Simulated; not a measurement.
# Bi2Er6Y, PBE +U: a self-consistent calculation at fixed positions

Program: an electronic-structure code (development build), plane waves with its own PAW datasets. The cell is a known structure type with other elements put in, at an estimated volume. It was generated, and needn't be a real material.

## Input

Lengths are in Å, energies in eV and positions fractional. Keys for the starting density, mixing and convergence are left out.

```yaml
crystal:
  lattice:
    - [4.12501671, 7.14473515, 0.0]
    - [-4.12501671, 7.14473515, 0.0]
    - [0.0, 0.0, 4.18488626]
  atoms:
    - { symbol: Bi, position: [0.6667, 0.6666, 0.5] }
    - { symbol: Bi, position: [0.3333, 0.3334, 0.5] }
    - { symbol: Er, position: [0.76206, 0.23794, 0.5], spin: 3.0 }
    - { symbol: Er, position: [0.23794, 0.0, 0.5], spin: 3.0 }
    - { symbol: Er, position: [0.0, 0.76206, 0.5], spin: 3.0 }
    - { symbol: Er, position: [0.40153, 0.59847, 0.0], spin: 3.0 }
    - { symbol: Er, position: [0.59847, 0.0, 0.0], spin: 3.0 }
    - { symbol: Er, position: [0.0, 0.40153, 0.0], spin: 3.0 }
    - { symbol: "Y", position: [0.0, 0.0, 0.0] }
kpoints:
  mp_grid: { grid: [3, 3, 4], shift: [0.0, 0.0, 0.0] }
magnetization:
  spin_polarized: true
scf:
  occupations: { method: gaussian, width: 0.0906 }
hamiltonian:
  pseudopotentials: { kind: paw }
  xc: pbe
  hubbard:
    projectors: all-electron-ortho-atomic
    sites: [{ species: Er, l: f, u_eff: 7.5 }]
basis:
  ecutwfc: 420
```

## Result

- Free energy: -101161.9223 eV per cell, -11240.2136 eV per atom (its zero depends on the PAW datasets)
- Energy extrapolated to zero smearing: -101161.9092 eV per cell
- Valence electrons: 173
- k-points at the start of the run: 19 (the crystal's symmetry wasn't imposed)
- Spin: collinear
- Total spin moment of the cell: about 20.8 μB

Electrons near each atom are the smooth valence density's integral over a sphere (radii in Å: Bi 1.40, Er 1.40, Y 1.40). The spheres may overlap, only waves up to 11 Å⁻¹ are summed, and the values aren't ionic charges. The spin moments are the program's own, from other spheres that don't overlap.

| Atom | Electrons | Spin moment, μB |
|---|---|---|
| Bi 1 | 13.07 | -0.01 |
| Bi 2 | 13.07 | -0.01 |
| Er 3 | 19.96 | 3.16 |
| Er 4 | 19.96 | 3.16 |
| Er 5 | 19.96 | 3.16 |
| Er 6 | 19.76 | 3.19 |
| Er 7 | 19.76 | 3.19 |
| Er 8 | 19.76 | 3.20 |
| Y 9 | 9.46 | 0.11 |

Long-wave Fourier components of the smooth valence density, as its integral over the cell times exp(-iG·r), in electrons:

| h k l | d, Å | Re | Im |
|---|---|---|---|
| 0 1 0 | 7.145 | 6.86 | 0.00 |
| 1 0 0 | 7.145 | 6.87 | 0.00 |
| 1 1 0 | 7.145 | 6.87 | 0.00 |
| 0 0 1 | 4.185 | -13.9 | 0.00 |
| 1 -1 0 | 4.125 | -8.29 | 4.47 |
| 1 2 0 | 4.125 | -8.29 | 4.48 |
| 2 1 0 | 4.125 | -8.29 | -4.47 |
| 0 1 1 | 3.611 | -12.6 | 0.00 |
| 0 1 -1 | 3.611 | -12.6 | 0.00 |
| 1 0 1 | 3.611 | -12.6 | 0.00 |
| 1 0 -1 | 3.611 | -12.6 | 0.00 |
| 1 1 1 | 3.611 | -12.6 | 0.00 |
| 1 1 -1 | 3.611 | -12.6 | 0.00 |
| 0 2 0 | 3.572 | 7.59 | 0.00 |

This state isn't known to be the ground state. An open f shell has many self-consistent states, and a run often ends in a higher one.
